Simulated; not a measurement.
# ScInAg2, RPBE: a self-consistent calculation at fixed positions

Program: an electronic-structure code (development build), plane waves with its own PAW datasets. The cell matches entry 1509650 of the Crystallography Open Database, at 1.040 times its volume per atom.

## Input

Lengths are in Å, energies in eV and positions fractional. Keys for the starting density, mixing and convergence are left out.

```yaml
crystal:
  lattice:
    - [0.0, 3.40376, 3.40376]
    - [3.40376, 0.0, 3.40376]
    - [3.40376, 3.40376, 0.0]
  atoms:
    - { symbol: Sc, position: [0.5, 0.5, 0.5] }
    - { symbol: In, position: [0.0, 0.0, 0.0] }
    - { symbol: Ag, position: [0.25, 0.25, 0.25] }
    - { symbol: Ag, position: [0.75, 0.75, 0.75] }
kpoints:
  mp_grid: { grid: [5, 5, 5], shift: [0.0, 0.0, 0.0] }
magnetization:
  spin_polarized: false
scf:
  occupations: { method: fermi_dirac, width: 0.0448 }
  lower_state_search: "off"
hamiltonian:
  pseudopotentials: { kind: paw }
  xc: rpbe
basis:
  ecutwfc: 420
```

## Result

- Free energy: -22944.6413 eV per cell, -5736.1603 eV per atom (its zero depends on the PAW datasets)
- Energy extrapolated to zero smearing: -22944.6331 eV per cell
- Valence electrons: 62
- k-points at the start of the run: 10
- Spin: not polarised

Electrons near each atom are the smooth valence density's integral over a sphere (radii in Å: Sc 1.40, In 1.40, Ag 1.40). The spheres may overlap, only waves up to 11 Å⁻¹ are summed, and the values aren't ionic charges.

| Atom | Electrons |
|---|---|
| Sc 1 | 9.45 |
| In 2 | 11.50 |
| Ag 3 | 18.14 |
| Ag 4 | 18.14 |

Long-wave Fourier components of the smooth valence density, as its integral over the cell times exp(-iG·r), in electrons:

| h k l | d, Å | Re | Im |
|---|---|---|---|
| 0 0 1 | 3.930 | 1.60 | 0.00 |
| 0 1 0 | 3.930 | 1.60 | 0.00 |
| 1 0 0 | 3.930 | 1.60 | 0.00 |
| 1 1 1 | 3.930 | 1.60 | 0.00 |
| 0 1 1 | 3.404 | -12.2 | 0.00 |
| 1 0 1 | 3.404 | -12.2 | 0.00 |
| 1 1 0 | 3.404 | -12.2 | 0.00 |
| 1 2 1 | 2.407 | 31.9 | 0.00 |
| 2 1 1 | 2.407 | 31.9 | 0.00 |
| 0 1 -1 | 2.407 | 31.9 | 0.00 |
| 1 0 -1 | 2.407 | 31.9 | 0.00 |
| 1 1 2 | 2.407 | 31.9 | 0.00 |
| 1 -1 0 | 2.407 | 31.9 | 0.00 |
| 0 1 2 | 2.053 | 0.66 | 0.00 |

This state isn't known to be the ground state.
